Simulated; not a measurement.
# Sb4Ce4Te4, PBE: a self-consistent calculation at fixed positions

Program: an electronic-structure code (development build), plane waves with its own PAW datasets. The cell is strained, with displaced atoms. It was generated, and needn't be a real material.

## Input

Lengths are in Å, energies in eV and positions fractional. Keys for the starting density, mixing and convergence are left out.

```yaml
crystal:
  lattice:
    - [18.306006, 0.074018, -0.424434]
    - [0.016918, 4.244802, -0.110164]
    - [-0.097323, -0.110518, 4.306145]
  atoms:
    - { symbol: Sb, position: [0.506197, 0.776547, 0.25526] }
    - { symbol: Sb, position: [0.005738, 0.254672, 0.730668] }
    - { symbol: Sb, position: [0.986947, 0.745765, 0.274061] }
    - { symbol: Sb, position: [0.498009, 0.236253, 0.751594] }
    - { symbol: Ce, position: [0.368991, 0.234722, 0.250415] }
    - { symbol: Ce, position: [0.134741, 0.734686, 0.747981] }
    - { symbol: Ce, position: [0.860753, 0.226895, 0.215553] }
    - { symbol: Ce, position: [0.631273, 0.718335, 0.724632] }
    - { symbol: Te, position: [0.188463, 0.236396, 0.270272] }
    - { symbol: Te, position: [0.319303, 0.720964, 0.765503] }
    - { symbol: Te, position: [0.678722, 0.252143, 0.209909] }
    - { symbol: Te, position: [0.809086, 0.730616, 0.729469] }
kpoints:
  mp_grid: { grid: [1, 4, 4], shift: [0.0, 0.5, 0.5] }
magnetization:
  spin_polarized: false
scf:
  occupations: { method: fermi_dirac }
  lower_state_search: "off"
hamiltonian:
  pseudopotentials: { kind: paw }
  xc: pbe
basis:
  ecutwfc: 420
```

## Result

- Free energy: -80172.8451 eV per cell, -6681.0704 eV per atom (its zero depends on the PAW datasets)
- Energy extrapolated to zero smearing: -80172.4284 eV per cell
- Valence electrons: 172
- k-points at the start of the run: 8
- Spin: not polarised

Electrons near each atom are the smooth valence density's integral over a sphere (radii in Å: Sb 1.40, Ce 1.40, Te 1.40). The spheres may overlap, only waves up to 11 Å⁻¹ are summed, and the values aren't ionic charges.

| Atom | Electrons |
|---|---|
| Sb 1 | 13.25 |
| Sb 2 | 13.20 |
| Sb 3 | 13.21 |
| Sb 4 | 13.24 |
| Ce 5 | 9.37 |
| Ce 6 | 9.34 |
| Ce 7 | 9.36 |
| Ce 8 | 9.41 |
| Te 9 | 14.22 |
| Te 10 | 14.23 |
| Te 11 | 14.25 |
| Te 12 | 14.24 |

Long-wave Fourier components of the smooth valence density, as the integral over the cell of the density times exp(-iG·r), in electrons:

| h k l | d, Å | Re | Im |
|---|---|---|---|
| 1 0 0 | 18.291 | -2.50 | 1.30 |
| 2 0 0 | 9.146 | 10.2 | -0.12 |
| 3 0 0 | 6.097 | 0.20 | 2.00 |
| 4 0 0 | 4.573 | 12.4 | 0.00 |
| 0 0 1 | 4.298 | -1.93 | 0.45 |
| 0 1 0 | 4.240 | -0.96 | -0.41 |
| 1 0 -1 | 4.228 | -5.32 | 1.75 |
| 1 0 1 | 4.143 | -2.63 | 2.10 |
| 1 1 0 | 4.137 | -4.04 | -0.31 |
| 1 -1 0 | 4.125 | 0.29 | -1.01 |
| 2 0 -1 | 3.960 | 2.00 | 1.18 |
| 2 1 0 | 3.856 | -5.20 | 0.03 |
| 2 -1 0 | 3.838 | 12.8 | 0.45 |
| 2 0 1 | 3.824 | -9.67 | 0.85 |

This state isn't known to be the ground state. Spin polarisation was switched off, and a magnetic state may lie much lower.
